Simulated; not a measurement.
# SnMnNi2, r2SCAN +U: a self-consistent calculation at fixed positions

Program: an electronic-structure code (development build), plane waves with its own PAW datasets. The cell is a known structure type with other elements put in, at an estimated volume. It was generated, and needn't be a real material.

## Input

Lengths are in Å, energies in eV and positions fractional. Keys for the starting density, mixing and convergence are left out.

```yaml
crystal:
  lattice:
    - [0.0, 3.037924, 3.037924]
    - [3.037924, 0.0, 3.037924]
    - [3.037924, 3.037924, 0.0]
  atoms:
    - { symbol: Sn, position: [0.5, 0.5, 0.5] }
    - { symbol: Mn, position: [0.0, 0.0, 0.0] }
    - { symbol: Ni, position: [0.25, 0.25, 0.25] }
    - { symbol: Ni, position: [0.75, 0.75, 0.75] }
kpoints:
  mp_grid: { grid: [5, 5, 5], shift: [0.0, 0.0, 0.0] }
magnetization:
  spin_polarized: false
scf:
  occupations: { method: fermi_dirac }
  lower_state_search: "off"
hamiltonian:
  pseudopotentials: { kind: paw }
  xc: r2scan
  hubbard:
    projectors: all-electron-ortho-atomic
    sites: [{ species: Ni, l: d, u: 3.44, j: 0.42 }]
basis:
  ecutwfc: 500
```

## Result

- Free energy: -21628.9613 eV per cell, -5407.2403 eV per atom (its zero depends on the PAW datasets)
- Energy extrapolated to zero smearing: -21628.8242 eV per cell
- Valence electrons: 65
- k-points at the start of the run: 10
- Spin: not polarised

Electrons near each atom are the smooth valence density's integral over a sphere (radii in Å: Sn 1.40, Mn 1.40, Ni 1.38). The spheres may overlap, only waves up to 11 Å⁻¹ are summed, and the values aren't ionic charges.

| Atom | Electrons |
|---|---|
| Sn 1 | 12.50 |
| Mn 2 | 14.42 |
| Ni 3 | 17.78 |
| Ni 4 | 17.78 |

Eigenvalues of the Hubbard occupation matrices (for one spin):

- Ni 3 3d: 0.87 0.87 0.87 0.95 0.95
- Ni 4 3d: 0.87 0.87 0.87 0.95 0.95

Long-wave Fourier components of the smooth valence density, as its integral over the cell times exp(-iG·r), in electrons:

| h k l | d, Å | Re | Im |
|---|---|---|---|
| 0 1 0 | 3.508 | 2.14 | 0.00 |
| 1 0 0 | 3.508 | 2.14 | 0.00 |
| 0 0 1 | 3.508 | 2.14 | 0.00 |
| 1 1 1 | 3.508 | 2.14 | 0.00 |
| 0 1 1 | 3.038 | -8.88 | 0.00 |
| 1 0 1 | 3.038 | -8.88 | 0.00 |
| 1 1 0 | 3.038 | -8.88 | 0.00 |
| 1 -1 0 | 2.148 | 36.0 | 0.00 |
| 0 1 -1 | 2.148 | 36.0 | 0.00 |
| 1 0 -1 | 2.148 | 36.0 | 0.00 |
| 1 2 1 | 2.148 | 36.0 | 0.00 |
| 2 1 1 | 2.148 | 36.0 | 0.00 |
| 1 1 2 | 2.148 | 36.0 | 0.00 |
| 1 -1 1 | 1.832 | 2.18 | 0.00 |

This state isn't known to be the ground state.
